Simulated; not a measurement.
# SeLi2, PBE: a self-consistent calculation at fixed positions

Program: an electronic-structure code (development build), plane waves with its own PAW datasets. The cell is a known structure type with other elements put in, then strained and with its atoms displaced. It was generated, and needn't be a real material.

## Input

Lengths are in Å, energies in eV and positions fractional. Keys for the starting density, mixing and convergence are left out.

```yaml
crystal:
  lattice:
    - [0.026325, 3.09808, 2.959655]
    - [2.995779, 0.062682, 2.923298]
    - [2.983918, 3.049863, 0.074543]
  atoms:
    - { symbol: Se, position: [0.969095, 0.039881, 0.045021], spin: 0.3333 }
    - { symbol: Li, position: [0.188444, 0.225639, 0.259043], spin: 0.3333 }
    - { symbol: Li, position: [0.823236, 0.78929, 0.694489], spin: 0.3333 }
kpoints:
  mp_grid: { grid: [5, 5, 5], shift: [0.5, 0.5, 0.0] }
magnetization:
  spin_polarized: true
scf:
  occupations: { method: fermi_dirac, width: 0.021 }
hamiltonian:
  pseudopotentials: { kind: paw }
  xc: pbe
basis:
  ecutwfc: 420
total_charge: 1.0
```

## Result

- Free energy: -5884.6908 eV per cell, -1961.5636 eV per atom (its zero depends on the PAW datasets)
- Energy extrapolated to zero smearing: -5884.6893 eV per cell
- Valence electrons: 21
- k-points at the start of the run: 63
- Spin: collinear, with every site's spin moment under 0.01 μB

Electrons near each atom are the smooth valence density's integral over a sphere (radii in Å: Se 1.40, Li 1.40). The spheres may overlap, only waves up to 11 Å⁻¹ are summed, and the values aren't ionic charges.

| Atom | Electrons |
|---|---|
| Se 1 | 14.77 |
| Li 2 | 2.83 |
| Li 3 | 2.81 |

Long-wave Fourier components of the smooth valence density, as its integral over the cell times exp(-iG·r), in electrons:

| h k l | d, Å | Re | Im |
|---|---|---|---|
| 1 1 1 | 3.496 | 9.48 | -4.07 |
| 1 0 0 | 3.454 | 13.3 | 2.24 |
| 0 1 0 | 3.399 | 12.1 | -2.95 |
| 0 0 1 | 3.380 | 10.4 | -3.40 |
| 1 0 1 | 3.041 | 7.27 | -1.39 |
| 0 1 1 | 2.977 | 5.64 | -5.89 |
| 1 1 0 | 2.902 | 7.70 | -0.36 |
| 2 1 1 | 2.140 | 10.2 | -1.19 |
| 1 1 2 | 2.132 | 9.47 | -4.08 |
| 1 -1 0 | 2.122 | 10.6 | 3.62 |
| 1 2 1 | 2.091 | 9.18 | -4.47 |
| 1 0 -1 | 2.065 | 9.63 | 3.28 |
| 0 1 -1 | 2.062 | 10.7 | -0.25 |
| 2 1 2 | 1.846 | 8.04 | -2.62 |

This state isn't known to be the ground state.
